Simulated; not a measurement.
# Pd2NdSi2, PBE: a self-consistent calculation at fixed positions

Program: an electronic-structure code (development build), plane waves with its own PAW datasets. The cell matches entry 1538950 of the Crystallography Open Database, at 1.045 times its volume per atom.

## Input

Lengths are in Å, energies in eV and positions fractional. Keys for the starting density, mixing and convergence are left out.

```yaml
crystal:
  lattice:
    - [0.0, 4.264511, 0.0]
    - [4.264511, 0.0, 0.0]
    - [2.132255, 2.132255, -5.017877]
  atoms:
    - { symbol: Pd, position: [0.75, 0.25, 0.5] }
    - { symbol: Pd, position: [0.25, 0.75, 0.5] }
    - { symbol: Nd, position: [0.0, 0.0, 0.0] }
    - { symbol: Si, position: [0.375, 0.375, 0.25] }
    - { symbol: Si, position: [0.625, 0.625, 0.75] }
kpoints:
  mp_grid: { grid: [5, 5, 4], shift: [0.0, 0.0, 0.5] }
magnetization:
  spin_polarized: false
scf:
  occupations: { method: fermi_dirac }
  lower_state_search: "off"
hamiltonian:
  pseudopotentials: { kind: paw }
  xc: pbe
basis:
  ecutwfc: 420
```

## Result

- Free energy: -22551.2303 eV per cell, -4510.2461 eV per atom (its zero depends on the PAW datasets)
- Energy extrapolated to zero smearing: -22550.9066 eV per cell
- Valence electrons: 58
- k-points at the start of the run: 30
- Spin: not polarised

Electrons near each atom are the smooth valence density's integral over a sphere (radii in Å: Pd 1.40, Nd 1.40, Si 1.40). The spheres may overlap, only waves up to 11 Å⁻¹ are summed, and the values aren't ionic charges.

| Atom | Electrons |
|---|---|
| Pd 1 | 17.50 |
| Pd 2 | 17.50 |
| Nd 3 | 11.47 |
| Si 4 | 3.55 |
| Si 5 | 3.55 |

Long-wave Fourier components of the smooth valence density, as its integral over the cell times exp(-iG·r), in electrons:

| h k l | d, Å | Re | Im |
|---|---|---|---|
| 0 0 1 | 5.018 | -20.2 | 0.00 |
| 0 1 0 | 3.925 | 5.92 | 0.00 |
| 0 1 1 | 3.925 | 5.92 | 0.00 |
| 1 0 0 | 3.925 | 5.92 | 0.00 |
| 1 0 1 | 3.925 | 5.92 | 0.00 |
| 1 -1 0 | 3.015 | -14.7 | 0.00 |
| 1 1 1 | 3.015 | -14.7 | 0.00 |
| 0 1 2 | 2.632 | 6.34 | 0.00 |
| 0 1 -1 | 2.632 | 6.34 | 0.00 |
| 1 0 2 | 2.632 | 6.34 | 0.00 |
| 1 0 -1 | 2.632 | 6.34 | 0.00 |
| 1 1 2 | 2.585 | 25.6 | 0.00 |
| 1 -1 1 | 2.585 | 25.6 | 0.00 |
| 1 -1 -1 | 2.585 | 25.6 | 0.00 |

This state isn't known to be the ground state.
